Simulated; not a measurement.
# Pr6Cd2Zr, PBE: a self-consistent calculation at fixed positions

Program: an electronic-structure code (development build), plane waves with its own PAW datasets. The cell is a crystal's, with a point defect. It was generated, and needn't be a real material.

## Input

Lengths are in Å, energies in eV and positions fractional. Keys for the starting density, mixing and convergence are left out.

```yaml
crystal:
  lattice:
    - [1.911756, -5.997182, 0.007488]
    - [-0.011163, 3.308041, -5.34732]
    - [8.405754, 5.998708, 0.014993]
  atoms:
    - { symbol: Pr, position: [0.832674, 0.744646, 0.756511] }
    - { symbol: Pr, position: [0.244561, 0.335059, 0.755188] }
    - { symbol: Pr, position: [0.66057, 0.166033, 0.754805] }
    - { symbol: Pr, position: [0.154986, 0.241521, 0.247173] }
    - { symbol: Pr, position: [0.755733, 0.666947, 0.255199] }
    - { symbol: Pr, position: [0.318172, 0.825339, 0.248197] }
    - { symbol: Cd, position: [0.00966, 0.003594, 0.003303] }
    - { symbol: Cd, position: [0.4964, 0.503034, 0.50353] }
    - { symbol: Zr, position: [0.829607, 0.180652, 0.439965] }
kpoints:
  mp_grid: { grid: [4, 4, 2], shift: [0.0, 0.0, 0.5] }
magnetization:
  spin_polarized: false
scf:
  occupations: { method: fermi_dirac }
  lower_state_search: "off"
hamiltonian:
  pseudopotentials: { kind: paw }
  xc: pbe
basis:
  ecutwfc: 420
```

## Result

- Free energy: -62292.0396 eV per cell, -6921.3377 eV per atom (its zero depends on the PAW datasets)
- Energy extrapolated to zero smearing: -62290.7279 eV per cell
- Valence electrons: 130
- k-points at the start of the run: 16
- Spin: not polarised

Electrons near each atom are the smooth valence density's integral over a sphere (radii in Å: Pr 1.40, Cd 1.40, Zr 1.40). The spheres may overlap, only waves up to 11 Å⁻¹ are summed, and the values aren't ionic charges.

| Atom | Electrons |
|---|---|
| Pr 1 | 10.53 |
| Pr 2 | 10.53 |
| Pr 3 | 10.52 |
| Pr 4 | 10.58 |
| Pr 5 | 10.55 |
| Pr 6 | 10.56 |
| Cd 7 | 18.96 |
| Cd 8 | 18.90 |
| Zr 9 | 9.88 |

Long-wave Fourier components of the smooth valence density, as its integral over the cell times exp(-iG·r), in electrons:

| h k l | d, Å | Re | Im |
|---|---|---|---|
| 0 0 1 | 9.668 | -9.17 | -4.11 |
| 1 -1 -1 | 5.359 | 2.84 | -10.1 |
| 0 1 0 | 5.345 | 3.67 | -8.22 |
| 1 0 0 | 5.345 | 6.23 | 6.52 |
| 1 -1 0 | 5.106 | 42.2 | 6.62 |
| 1 0 -1 | 5.099 | 41.1 | -4.23 |
| 0 1 1 | 5.084 | 41.9 | 3.81 |
| 0 0 2 | 4.834 | -14.0 | 6.51 |
| 1 -1 -2 | 4.357 | 21.3 | 9.28 |
| 0 1 -1 | 4.356 | 19.8 | 8.22 |
| 1 0 1 | 4.347 | 19.4 | -11.3 |
| 1 -1 1 | 3.975 | 6.23 | -5.12 |
| 1 0 -2 | 3.974 | 7.17 | 1.06 |
| 0 1 2 | 3.960 | 6.93 | -3.37 |

This state isn't known to be the ground state.
